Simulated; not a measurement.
# Li2PbCd, r2SCAN: a self-consistent calculation at fixed positions

Program: an electronic-structure code (development build), plane waves with its own PAW datasets. The cell is strained, with displaced atoms. It was generated, and needn't be a real material.

## Input

Lengths are in Å, energies in eV and positions fractional. Keys for the starting density, mixing and convergence are left out.

```yaml
crystal:
  lattice:
    - [0.037378, 3.421067, 3.497272]
    - [3.492789, 0.047367, 3.487283]
    - [3.490504, 3.408792, 0.049652]
  atoms:
    - { symbol: Li, position: [0.250069, 0.238762, 0.250212] }
    - { symbol: Pb, position: [0.014251, 0.971207, 0.015702] }
    - { symbol: Cd, position: [0.726458, 0.790331, 0.725729] }
    - { symbol: Li, position: [0.523454, 0.513955, 0.537641] }
kpoints:
  mp_grid: { grid: [5, 5, 5], shift: [0.0, 0.5, 0.0] }
magnetization:
  spin_polarized: false
scf:
  occupations: { method: methfessel_paxton, width: 0.0196 }
  lower_state_search: "off"
hamiltonian:
  pseudopotentials: { kind: paw }
  xc: r2scan
basis:
  ecutwfc: 500
```

## Result

- Free energy: -20600.2849 eV per cell, -5150.0712 eV per atom (its zero depends on the PAW datasets)
- Energy extrapolated to zero smearing: -20600.2849 eV per cell
- Valence electrons: 40
- k-points at the start of the run: 63
- Spin: not polarised

Electrons near each atom are the smooth valence density's integral over a sphere (radii in Å: Li 1.40, Pb 1.40, Cd 1.40). The spheres may overlap, only waves up to 11 Å⁻¹ are summed, and the values aren't ionic charges.

| Atom | Electrons |
|---|---|
| Li 1 | 2.56 |
| Pb 2 | 12.19 |
| Cd 3 | 18.80 |
| Li 4 | 2.53 |

Long-wave Fourier components of the smooth valence density, as its integral over the cell times exp(-iG·r), in electrons:

| h k l | d, Å | Re | Im |
|---|---|---|---|
| 1 1 1 | 4.028 | 8.47 | -12.8 |
| 1 0 0 | 3.970 | 5.22 | 12.9 |
| 0 1 0 | 3.954 | 11.4 | 15.0 |
| 0 0 1 | 3.951 | 5.15 | 13.0 |
| 0 1 1 | 3.473 | -6.12 | 1.42 |
| 1 1 0 | 3.467 | -6.07 | 1.73 |
| 1 0 1 | 3.391 | -5.71 | -6.63 |
| 1 2 1 | 2.467 | 20.0 | -2.01 |
| 2 1 1 | 2.445 | 19.9 | 0.82 |
| 1 0 -1 | 2.440 | 20.4 | 0.15 |
| 1 1 2 | 2.438 | 19.7 | 0.70 |
| 1 -1 0 | 2.414 | 19.1 | 2.71 |
| 0 1 -1 | 2.403 | 19.0 | -2.55 |
| 2 2 1 | 2.105 | 4.20 | 9.64 |

This state isn't known to be the ground state.
